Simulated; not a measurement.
# NaIO3, PBE: a self-consistent calculation at fixed positions

Program: an electronic-structure code (development build), plane waves with its own PAW datasets. The cell is strained, with displaced atoms. It was generated, and needn't be a real material.

## Input

Lengths are in Å, energies in eV and positions fractional. Keys for the starting density, mixing and convergence are left out.

```yaml
crystal:
  lattice:
    - [2.978833, 3.049257, -0.138443]
    - [3.042381, -3.10662, 0.103029]
    - [0.024944, 0.153526, -3.927373]
  atoms:
    - { symbol: Na, position: [0.993622, 0.976954, 0.047506] }
    - { symbol: I, position: [0.463255, 0.466597, 0.451871] }
    - { symbol: O, position: [0.996958, 0.046603, 0.514668] }
    - { symbol: O, position: [0.49863, 0.012989, 0.026624] }
    - { symbol: O, position: [0.99757, 0.539582, 0.9884] }
kpoints:
  mp_grid: { grid: [4, 4, 5], shift: [0.5, 0.0, 0.5] }
magnetization:
  spin_polarized: false
scf:
  occupations: { method: fermi_dirac, width: 0.0791 }
  lower_state_search: "off"
hamiltonian:
  pseudopotentials: { kind: paw }
  xc: pbe
basis:
  ecutwfc: 420
```

## Result

- Free energy: -10690.2132 eV per cell, -2138.0426 eV per atom (its zero depends on the PAW datasets)
- Energy extrapolated to zero smearing: -10690.1385 eV per cell
- Valence electrons: 44
- k-points at the start of the run: 40
- Spin: not polarised

Electrons near each atom are the smooth valence density's integral over a sphere (radii in Å: Na 1.40, I 1.40, O 0.95). The spheres may overlap, only waves up to 11 Å⁻¹ are summed, and the values aren't ionic charges.

| Atom | Electrons |
|---|---|
| Na 1 | 9.57 |
| I 2 | 14.52 |
| O 3 | 5.35 |
| O 4 | 5.33 |
| O 5 | 5.32 |

Long-wave Fourier components of the smooth valence density, as the integral over the cell of the density times exp(-iG·r), in electrons:

| h k l | d, Å | Re | Im |
|---|---|---|---|
| 0 1 0 | 4.344 | 0.38 | -2.22 |
| 1 0 0 | 4.255 | 0.66 | -2.42 |
| 0 0 1 | 3.918 | 0.69 | -5.73 |
| 1 -1 0 | 3.070 | 12.3 | -0.69 |
| 1 1 0 | 3.010 | 11.2 | 5.61 |
| 1 0 1 | 2.979 | 10.7 | 4.70 |
| 0 1 -1 | 2.978 | 11.8 | 4.58 |
| 0 1 1 | 2.845 | 10.8 | 4.93 |
| 1 0 -1 | 2.795 | 11.4 | 0.04 |
| 1 -1 1 | 2.514 | -13.3 | -6.87 |
| 1 1 1 | 2.403 | -10.5 | -3.36 |
| 1 1 -1 | 2.372 | -13.1 | 3.08 |
| 1 -1 -1 | 2.330 | -11.9 | 0.33 |
| 0 2 0 | 2.172 | 20.8 | 0.65 |

This state isn't known to be the ground state.
